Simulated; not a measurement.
# W2Fe2O8, PBE +U: a self-consistent calculation at fixed positions

Program: an electronic-structure code (development build), plane waves with its own PAW datasets. The cell matches entry 9000223 of the Crystallography Open Database, at 1.038 times its volume per atom.

## Input

Lengths are in Å, energies in eV and positions fractional. Keys for the starting density, mixing and convergence are left out.

```yaml
crystal:
  lattice:
    - [4.8130113, 0.0, 0.0]
    - [0.0, 5.79222063, 0.0]
    - [-0.00702762, 0.0, 5.03072589]
  atoms:
    - { symbol: W, position: [0.0, 0.1808, 0.25], spin: 1.0 }
    - { symbol: W, position: [0.0, 0.8192, 0.75], spin: -1.0 }
    - { symbol: Fe, position: [0.5, 0.3215, 0.75], spin: 4.0 }
    - { symbol: Fe, position: [0.5, 0.6785, 0.25], spin: -4.0 }
    - { symbol: O, position: [0.2167, 0.1017, 0.5833], spin: 0.0 }
    - { symbol: O, position: [0.7833, 0.1017, 0.9167], spin: 0.0 }
    - { symbol: O, position: [0.7833, 0.8983, 0.4167], spin: 0.0 }
    - { symbol: O, position: [0.2167, 0.8983, 0.0833], spin: 0.0 }
    - { symbol: O, position: [0.2583, 0.39, 0.09], spin: 0.0 }
    - { symbol: O, position: [0.7417, 0.39, 0.41], spin: 0.0 }
    - { symbol: O, position: [0.7417, 0.61, 0.91], spin: 0.0 }
    - { symbol: O, position: [0.2583, 0.61, 0.59], spin: 0.0 }
kpoints:
  mp_grid: { grid: [4, 3, 4], shift: [0.5, 0.0, 0.5] }
magnetization:
  spin_polarized: true
scf:
  occupations: { method: gaussian, width: 0.1037 }
hamiltonian:
  pseudopotentials: { kind: paw }
  xc: pbe
  hubbard:
    projectors: all-electron-ortho-atomic
    sites: [{ species: Fe, l: d, u_eff: 6.51 }]
basis:
  ecutwfc: 420
```

## Result

- Free energy: -34267.7637 eV per cell, -2855.6470 eV per atom (its zero depends on the PAW datasets)
- Energy extrapolated to zero smearing: -34267.7637 eV per cell
- Valence electrons: 108
- k-points at the start of the run: 24 (the crystal's symmetry wasn't imposed)
- Spin: collinear
- Total spin moment of the cell: about 0.0 μB

Electrons near each atom are the smooth valence density's integral over a sphere (radii in Å: W 1.40, Fe 1.40, O 0.95). The spheres may overlap, only waves up to 11 Å⁻¹ are summed, and the values aren't ionic charges. The spin moments are the program's own, from other spheres that don't overlap.

| Atom | Electrons | Spin moment, μB |
|---|---|---|
| W 1 | 12.77 | 0.01 |
| W 2 | 12.77 | -0.01 |
| Fe 3 | 15.38 | 3.42 |
| Fe 4 | 15.38 | -3.42 |
| O 5 | 5.72 | 0.00 |
| O 6 | 5.73 | 0.00 |
| O 7 | 5.73 | 0.00 |
| O 8 | 5.72 | 0.00 |
| O 9 | 5.69 | 0.00 |
| O 10 | 5.69 | 0.01 |
| O 11 | 5.69 | -0.01 |
| O 12 | 5.69 | 0.00 |

Long-wave Fourier components of the smooth valence density, as the integral over the cell of the density times exp(-iG·r), in electrons:

| h k l | d, Å | Re | Im |
|---|---|---|---|
| 0 1 0 | 5.792 | -2.20 | 0.00 |
| 1 0 0 | 4.813 | -3.30 | -0.01 |
| 0 1 1 | 3.798 | 5.78 | 0.00 |
| 0 1 -1 | 3.798 | -5.78 | 0.00 |
| 1 1 0 | 3.702 | 22.1 | -0.06 |
| 1 -1 0 | 3.702 | 22.1 | -0.06 |
| 1 1 -1 | 2.983 | 31.0 | 0.04 |
| 1 -1 -1 | 2.983 | -31.0 | -0.04 |
| 1 1 1 | 2.980 | -32.1 | -0.03 |
| 1 -1 1 | 2.980 | 32.1 | 0.03 |
| 0 2 0 | 2.896 | -14.3 | 0.00 |
| 0 0 2 | 2.515 | -17.1 | 0.01 |
| 0 2 1 | 2.510 | -8.88 | -0.01 |
| 0 2 -1 | 2.510 | 8.88 | -0.01 |

This state isn't known to be the ground state.
